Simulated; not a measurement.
# Se6Yb2Ho2, a composed functional: a self-consistent calculation at fixed positions

Program: an electronic-structure code (development build), plane waves with its own PAW datasets. The cell is a known structure type with other elements put in, at an estimated volume. It was generated, and needn't be a real material.

## Input

Lengths are in Å, energies in eV and positions fractional. Keys for the starting density, mixing and convergence are left out.

```yaml
crystal:
  lattice:
    - [3.972519, 0.0, 0.0]
    - [1.98626, -6.476254, 0.0]
    - [0.0, 0.0, -9.787597]
  atoms:
    - { symbol: Se, position: [0.088, 0.824, 0.75] }
    - { symbol: Se, position: [0.912, 0.176, 0.25] }
    - { symbol: Yb, position: [0.0, 0.0, 0.0] }
    - { symbol: Yb, position: [0.0, 0.0, 0.5] }
    - { symbol: Se, position: [0.35551, 0.28898, 0.9366] }
    - { symbol: Se, position: [0.64449, 0.71102, 0.4366] }
    - { symbol: Se, position: [0.64449, 0.71102, 0.0634] }
    - { symbol: Se, position: [0.35551, 0.28898, 0.5634] }
    - { symbol: Ho, position: [0.74853, 0.50294, 0.75] }
    - { symbol: Ho, position: [0.25147, 0.49706, 0.25] }
kpoints:
  mp_grid: { grid: [5, 3, 2], shift: [0.5, 0.0, 0.0] }
magnetization:
  spin_polarized: false
scf:
  occupations: { method: fermi_dirac }
  lower_state_search: standard
hamiltonian:
  pseudopotentials: { kind: paw }
  xc: { exchange: r2scan, correlation: pbesol }
basis:
  ecutwfc: 500
```

## Result

- Free energy: -83237.2249 eV per cell, -8323.7225 eV per atom (its zero depends on the PAW datasets)
- Energy extrapolated to zero smearing: -83236.7083 eV per cell
- Valence electrons: 186
- k-points at the start of the run: 16
- Spin: not polarised

Electrons near each atom are the smooth valence density's integral over a sphere (radii in Å: Se 1.40, Yb 1.40, Ho 1.40). The spheres may overlap, only waves up to 11 Å⁻¹ are summed, and the values aren't ionic charges.

| Atom | Electrons |
|---|---|
| Se 1 | 15.23 |
| Se 2 | 15.23 |
| Yb 3 | 22.04 |
| Yb 4 | 22.04 |
| Se 5 | 15.14 |
| Se 6 | 15.14 |
| Se 7 | 15.14 |
| Se 8 | 15.14 |
| Ho 9 | 18.69 |
| Ho 10 | 18.69 |

Long-wave Fourier components of the smooth valence density, as its integral over the cell times exp(-iG·r), in electrons:

| h k l | d, Å | Re | Im |
|---|---|---|---|
| 0 1 0 | 6.476 | 5.10 | 0.00 |
| 0 1 1 | 5.401 | -4.71 | 0.00 |
| 0 1 -1 | 5.401 | 4.71 | 0.00 |
| 0 0 2 | 4.894 | 17.0 | 0.00 |
| 0 1 2 | 3.904 | 48.6 | 0.00 |
| 0 1 -2 | 3.904 | 48.6 | 0.00 |
| 1 0 0 | 3.798 | 27.0 | 0.00 |
| 1 1 0 | 3.798 | 27.0 | 0.00 |
| 1 0 1 | 3.541 | -2.21 | 0.00 |
| 1 0 -1 | 3.541 | 2.21 | 0.00 |
| 1 1 1 | 3.541 | 2.21 | 0.00 |
| 1 1 -1 | 3.541 | -2.21 | 0.00 |
| 0 2 0 | 3.238 | 8.16 | 0.00 |
| 0 2 1 | 3.074 | -24.9 | 0.00 |

This state isn't known to be the ground state.
